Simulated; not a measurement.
# O8As2Dy2, PBE: a self-consistent calculation at fixed positions

Program: an electronic-structure code (development build), plane waves with its own PAW datasets. The cell is a crystal's, with a point defect. It was generated, and needn't be a real material.

## Input

Lengths are in Å, energies in eV and positions fractional. Keys for the starting density, mixing and convergence are left out.

```yaml
crystal:
  lattice:
    - [-3.787599, 3.386088, 3.073351]
    - [3.87878, -3.539121, 3.346969]
    - [3.739103, 3.490626, -3.244809]
  atoms:
    - { symbol: O, position: [0.525752, 0.316817, 0.191708] }
    - { symbol: O, position: [0.061514, 0.389306, 0.309902] }
    - { symbol: O, position: [0.130834, 0.326906, 0.831304] }
    - { symbol: O, position: [0.090643, 0.766143, 0.684851] }
    - { symbol: O, position: [0.218418, 0.923217, 0.280726] }
    - { symbol: O, position: [0.664523, 0.491472, 0.813598] }
    - { symbol: O, position: [0.589867, 0.929252, 0.657073] }
    - { symbol: As, position: [0.669561, 0.856434, 0.200948] }
    - { symbol: O, position: [0.50028, 0.486826, 0.003671] }
    - { symbol: As, position: [0.266316, 0.721787, 0.502942] }
    - { symbol: Dy, position: [0.995906, 0.024796, 0.012869] }
    - { symbol: Dy, position: [0.740559, 0.24538, 0.496777] }
kpoints:
  mp_grid: { grid: [4, 4, 4], shift: [0.0, 0.0, 0.5] }
magnetization:
  spin_polarized: false
scf:
  occupations: { method: fermi_dirac }
  lower_state_search: "off"
hamiltonian:
  pseudopotentials: { kind: paw }
  xc: pbe
basis:
  ecutwfc: 420
```

## Result

- Free energy: -35445.8133 eV per cell, -2953.8178 eV per atom (its zero depends on the PAW datasets)
- Energy extrapolated to zero smearing: -35445.1264 eV per cell
- Valence electrons: 118
- k-points at the start of the run: 32
- Spin: not polarised

Electrons near each atom are the smooth valence density's integral over a sphere (radii in Å: O 0.95, As 1.40, Dy 1.40). The spheres may overlap, only waves up to 11 Å⁻¹ are summed, and the values aren't ionic charges.

| Atom | Electrons |
|---|---|
| O 1 | 5.51 |
| O 2 | 5.78 |
| O 3 | 5.50 |
| O 4 | 5.60 |
| O 5 | 5.59 |
| O 6 | 5.39 |
| O 7 | 6.07 |
| As 8 | 14.27 |
| O 9 | 5.41 |
| As 10 | 16.62 |
| Dy 11 | 18.02 |
| Dy 12 | 18.14 |

Long-wave Fourier components of the smooth valence density, as its integral over the cell times exp(-iG·r), in electrons:

| h k l | d, Å | Re | Im |
|---|---|---|---|
| 1 -1 0 | 5.133 | -5.98 | 11.4 |
| 0 0 1 | 5.070 | -4.97 | -9.83 |
| 0 1 0 | 4.972 | 13.1 | -0.49 |
| 1 0 -1 | 4.841 | 4.61 | -3.52 |
| 0 1 -1 | 4.806 | 7.63 | 7.31 |
| 1 0 0 | 4.579 | 4.39 | 9.24 |
| 1 -1 -1 | 3.808 | 45.5 | 3.99 |
| 1 -1 1 | 3.435 | 53.6 | -3.17 |
| 1 1 -1 | 3.206 | -7.98 | -8.64 |
| 1 -2 0 | 3.027 | 10.4 | 8.49 |
| 0 1 1 | 2.944 | 6.58 | -10.3 |
| 1 0 -2 | 2.943 | 0.99 | -7.89 |
| 2 -1 -1 | 2.912 | -2.34 | -3.99 |
| 1 -2 1 | 2.889 | -2.59 | -8.10 |

This state isn't known to be the ground state.
